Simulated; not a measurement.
# Mn2Pt2, PBE: a self-consistent calculation at fixed positions

Program: an electronic-structure code (development build), plane waves with its own PAW datasets. The cell is strained, with displaced atoms. It was generated, and needn't be a real material.

## Input

Lengths are in Å, energies in eV and positions fractional. Keys for the starting density, mixing and convergence are left out.

```yaml
crystal:
  lattice:
    - [3.884958, -0.083019, 0.131384]
    - [-0.083019, 3.881939, -0.03481]
    - [0.12651, -0.033519, 3.793778]
  atoms:
    - { symbol: Mn, position: [0.481742, 0.487446, 0.048782] }
    - { symbol: Pt, position: [0.015826, 0.496338, 0.496036] }
    - { symbol: Pt, position: [0.499898, 0.009801, 0.560647] }
    - { symbol: Mn, position: [0.977121, 0.021804, 0.950649] }
kpoints:
  mp_grid: { grid: [5, 5, 5], shift: [0.5, 0.5, 0.5] }
magnetization:
  spin_polarized: false
scf:
  occupations: { method: fermi_dirac }
  lower_state_search: "off"
hamiltonian:
  pseudopotentials: { kind: paw }
  xc: pbe
basis:
  ecutwfc: 420
```

## Result

- Free energy: -32842.9114 eV per cell, -8210.7278 eV per atom (its zero depends on the PAW datasets)
- Energy extrapolated to zero smearing: -32842.7666 eV per cell
- Valence electrons: 66
- k-points at the start of the run: 63
- Spin: not polarised

Electrons near each atom are the smooth valence density's integral over a sphere (radii in Å: Mn 1.40, Pt 1.40). The spheres may overlap, only waves up to 11 Å⁻¹ are summed, and the values aren't ionic charges.

| Atom | Electrons |
|---|---|
| Mn 1 | 14.66 |
| Pt 2 | 17.14 |
| Pt 3 | 17.17 |
| Mn 4 | 14.76 |

Long-wave Fourier components of the smooth valence density, as its integral over the cell times exp(-iG·r), in electrons:

| h k l | d, Å | Re | Im |
|---|---|---|---|
| 0 1 0 | 3.879 | -0.10 | -3.69 |
| 1 0 0 | 3.876 | -0.11 | -0.97 |
| 0 0 1 | 3.787 | -2.51 | 4.54 |
| 1 0 1 | 2.804 | -1.53 | 3.26 |
| 1 -1 0 | 2.801 | -0.66 | 3.73 |
| 0 1 -1 | 2.731 | 0.26 | -11.1 |
| 0 1 1 | 2.689 | 1.03 | 8.47 |
| 1 1 0 | 2.686 | -0.20 | 3.26 |
| 1 0 -1 | 2.623 | 0.09 | -0.78 |
| 1 -1 1 | 2.319 | 30.9 | -0.80 |
| 1 1 1 | 2.228 | 30.4 | -1.97 |
| 1 -1 -1 | 2.191 | 29.7 | 4.55 |
| 1 1 -1 | 2.155 | 28.6 | 2.97 |
| 0 2 0 | 1.940 | 26.0 | -1.28 |

This state isn't known to be the ground state.
